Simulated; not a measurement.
# PO2, r2SCAN: a self-consistent calculation at fixed positions

Program: an electronic-structure code (development build), plane waves with its own PAW datasets. The cell is a known structure type with other elements put in, then strained and with its atoms displaced. It was generated, and needn't be a real material.

## Input

Lengths are in Å, energies in eV and positions fractional. Keys for the starting density, mixing and convergence are left out.

```yaml
crystal:
  lattice:
    - [0.028674, 2.60257, 2.493976]
    - [2.554223, 0.025806, 2.496844]
    - [2.569849, 2.621064, 0.01018]
  atoms:
    - { symbol: P, position: [0.966624, 0.050715, 0.936149] }
    - { symbol: O, position: [0.243656, 0.260839, 0.297683] }
    - { symbol: O, position: [0.828298, 0.70009, 0.72671] }
kpoints:
  mp_grid: { grid: [6, 6, 6], shift: [0.0, 0.0, 0.5] }
magnetization:
  spin_polarized: false
scf:
  occupations: { method: methfessel_paxton, width: 0.0222 }
  lower_state_search: "off"
hamiltonian:
  pseudopotentials: { kind: paw }
  xc: r2scan
basis:
  ecutwfc: 500
```

## Result

- Free energy: -1891.4098 eV per cell, -630.4699 eV per atom (its zero depends on the PAW datasets)
- Energy extrapolated to zero smearing: -1891.4098 eV per cell
- Valence electrons: 17
- k-points at the start of the run: 108
- Spin: not polarised

Electrons near each atom are the smooth valence density's integral over a sphere (radii in Å: P 1.39, O 0.95). The spheres may overlap, only waves up to 11 Å⁻¹ are summed, and the values aren't ionic charges.

| Atom | Electrons |
|---|---|
| P 1 | 4.48 |
| O 2 | 5.58 |
| O 3 | 5.57 |

Long-wave Fourier components of the smooth valence density, as its integral over the cell times exp(-iG·r), in electrons:

| h k l | d, Å | Re | Im |
|---|---|---|---|
| 1 1 1 | 2.963 | 2.67 | 0.11 |
| 0 0 1 | 2.946 | -0.59 | 0.61 |
| 0 1 0 | 2.924 | -0.29 | -0.56 |
| 1 0 0 | 2.919 | 3.59 | -0.30 |
| 1 0 1 | 2.599 | -6.74 | 2.95 |
| 0 1 1 | 2.547 | -6.22 | -0.25 |
| 1 1 0 | 2.490 | -6.73 | 0.70 |
| 1 1 2 | 1.835 | 4.84 | -1.15 |
| 1 -1 0 | 1.804 | 4.39 | -1.50 |
| 2 1 1 | 1.800 | 4.70 | -1.92 |
| 0 1 -1 | 1.796 | 5.05 | 0.98 |
| 1 2 1 | 1.785 | 4.78 | -0.24 |
| 1 0 -1 | 1.776 | 4.39 | -0.63 |
| 2 1 2 | 1.567 | -0.41 | 0.16 |

This state isn't known to be the ground state.
